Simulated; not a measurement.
# Na4Ag2Sb2, a composed functional: a self-consistent calculation at fixed positions

Program: an electronic-structure code (development build), plane waves with its own PAW datasets. The cell is disordered. It was generated, and needn't be a real material.

## Input

Lengths are in Å, energies in eV and positions fractional. Keys for the starting density, mixing and convergence are left out.

```yaml
crystal:
  lattice:
    - [5.346169, -0.785628, 1.571881]
    - [-0.344184, 6.093573, -0.841048]
    - [0.394571, 1.532865, 6.737351]
  atoms:
    - { symbol: Na, position: [0.754303, 0.232042, 0.718182] }
    - { symbol: Na, position: [0.067916, 0.870614, 0.497142] }
    - { symbol: Na, position: [0.49107, 0.561057, 0.516881] }
    - { symbol: Na, position: [0.42963, 0.779464, 0.040626] }
    - { symbol: Ag, position: [0.474578, 0.249953, 0.168527] }
    - { symbol: Ag, position: [0.928349, 0.624202, 0.936875] }
    - { symbol: Sb, position: [0.169329, 0.131472, 0.882566] }
    - { symbol: Sb, position: [0.956371, 0.299825, 0.253682] }
kpoints:
  mp_grid: { grid: [4, 3, 3], shift: [0.0, 0.5, 0.5] }
magnetization:
  spin_polarized: false
scf:
  occupations: { method: cold, width: 0.0145 }
  lower_state_search: "off"
hamiltonian:
  pseudopotentials: { kind: paw }
  xc: { exchange: { slater: 0.56, rpbe: 0.44 }, correlation: pbe }
basis:
  ecutwfc: 420
```

## Result

- Free energy: -33605.3623 eV per cell, -4200.6703 eV per atom (its zero depends on the PAW datasets)
- Energy extrapolated to zero smearing: -33605.3620 eV per cell
- Valence electrons: 104
- k-points at the start of the run: 19
- Spin: not polarised

Electrons near each atom are the smooth valence density's integral over a sphere (radii in Å: Na 1.40, Ag 1.40, Sb 1.40). The spheres may overlap, only waves up to 11 Å⁻¹ are summed, and the values aren't ionic charges.

| Atom | Electrons |
|---|---|
| Na 1 | 8.35 |
| Na 2 | 8.26 |
| Na 3 | 8.21 |
| Na 4 | 8.28 |
| Ag 5 | 18.00 |
| Ag 6 | 17.95 |
| Sb 7 | 13.06 |
| Sb 8 | 13.06 |

Long-wave Fourier components of the smooth valence density, as the integral over the cell of the density times exp(-iG·r), in electrons:

| h k l | d, Å | Re | Im |
|---|---|---|---|
| 0 0 1 | 6.525 | 23.9 | -5.95 |
| 0 1 0 | 5.918 | -6.85 | -17.9 |
| 1 0 0 | 5.182 | 8.82 | -2.08 |
| 1 0 1 | 4.905 | 0.36 | 9.20 |
| 0 1 1 | 4.786 | -15.9 | 1.14 |
| 1 -1 0 | 4.545 | -0.53 | -20.2 |
| 0 1 -1 | 4.068 | 11.9 | -6.64 |
| 1 -1 1 | 4.045 | -3.73 | -9.25 |
| 1 1 1 | 3.555 | -23.7 | -0.86 |
| 1 0 -1 | 3.538 | 5.87 | -14.5 |
| 1 -1 -1 | 3.478 | -10.1 | -15.0 |
| 1 1 0 | 3.467 | 3.04 | -6.74 |
| 1 0 2 | 3.281 | 3.94 | 19.2 |
| 0 0 2 | 3.263 | 6.98 | 0.85 |

This state isn't known to be the ground state.
